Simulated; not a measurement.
# GdPd3B, HSE06: a self-consistent calculation at fixed positions

Program: an electronic-structure code (development build), plane waves with its own PAW datasets. The cell matches entry 1511166 of the Crystallography Open Database, at 0.970 times its volume per atom.

## Input

Lengths are in Å, energies in eV and positions fractional. Keys for the starting density, mixing and convergence are left out.

```yaml
crystal:
  lattice:
    - [4.10380559, 0.0, 0.0]
    - [0.0, 4.10380559, 0.0]
    - [0.0, 0.0, 4.10380559]
  atoms:
    - { symbol: Gd, position: [0.0, 0.0, 0.0], spin: 7.0 }
    - { symbol: Pd, position: [0.0, 0.5, 0.5], spin: -1.0 }
    - { symbol: Pd, position: [0.5, 0.0, 0.5], spin: 1.0 }
    - { symbol: Pd, position: [0.5, 0.5, 0.0], spin: -1.0 }
    - { symbol: B, position: [0.5, 0.5, 0.5] }
kpoints:
  mp_grid: { grid: [5, 5, 5], shift: [0, 0, 0] }
magnetization:
  spin_polarized: true
scf:
  occupations: { method: fermi_dirac, width: 0.0163 }
hamiltonian:
  pseudopotentials: { kind: paw }
  xc: hse06
basis:
  ecutwfc: 420
```

## Result

- Free energy: -30419.2357 eV per cell, -6083.8471 eV per atom (its zero depends on the PAW datasets)
- Energy extrapolated to zero smearing: -30419.2344 eV per cell
- Valence electrons: 75
- k-points at the start of the run: 18
- Spin: collinear
- Total spin moment of the cell: about 7.4 μB

Electrons near each atom are the smooth valence density's integral over a sphere (radii in Å: Gd 1.40, Pd 1.40, B 1.15). The spheres may overlap, only waves up to 11 Å⁻¹ are summed, and the values aren't ionic charges. The spin moments are the program's own, from other spheres that don't overlap.

| Atom | Electrons | Spin moment, μB |
|---|---|---|
| Gd 1 | 15.81 | 7.04 |
| Pd 2 | 17.83 | 0.02 |
| Pd 3 | 17.83 | 0.03 |
| Pd 4 | 17.83 | 0.02 |
| B 5 | 3.53 | 0.04 |

Long-wave Fourier components of the smooth valence density, as its integral over the cell times exp(-iG·r), in electrons:

| h k l | d, Å | Re | Im |
|---|---|---|---|
| 0 0 1 | 4.104 | -3.17 | 0.00 |
| 0 1 0 | 4.104 | -3.17 | 0.00 |
| 1 0 0 | 4.104 | -3.17 | 0.00 |
| 0 1 1 | 2.902 | -0.05 | 0.00 |
| 0 1 -1 | 2.902 | -0.05 | 0.00 |
| 1 0 1 | 2.902 | -0.05 | 0.00 |
| 1 0 -1 | 2.902 | -0.05 | 0.00 |
| 1 1 0 | 2.902 | -0.05 | 0.00 |
| 1 -1 0 | 2.902 | -0.05 | 0.00 |
| 1 1 1 | 2.369 | 35.1 | 0.00 |
| 1 1 -1 | 2.369 | 35.1 | 0.00 |
| 1 -1 1 | 2.369 | 35.1 | 0.00 |
| 1 -1 -1 | 2.369 | 35.1 | 0.00 |
| 0 0 2 | 2.052 | 30.3 | 0.00 |

This state isn't known to be the ground state.
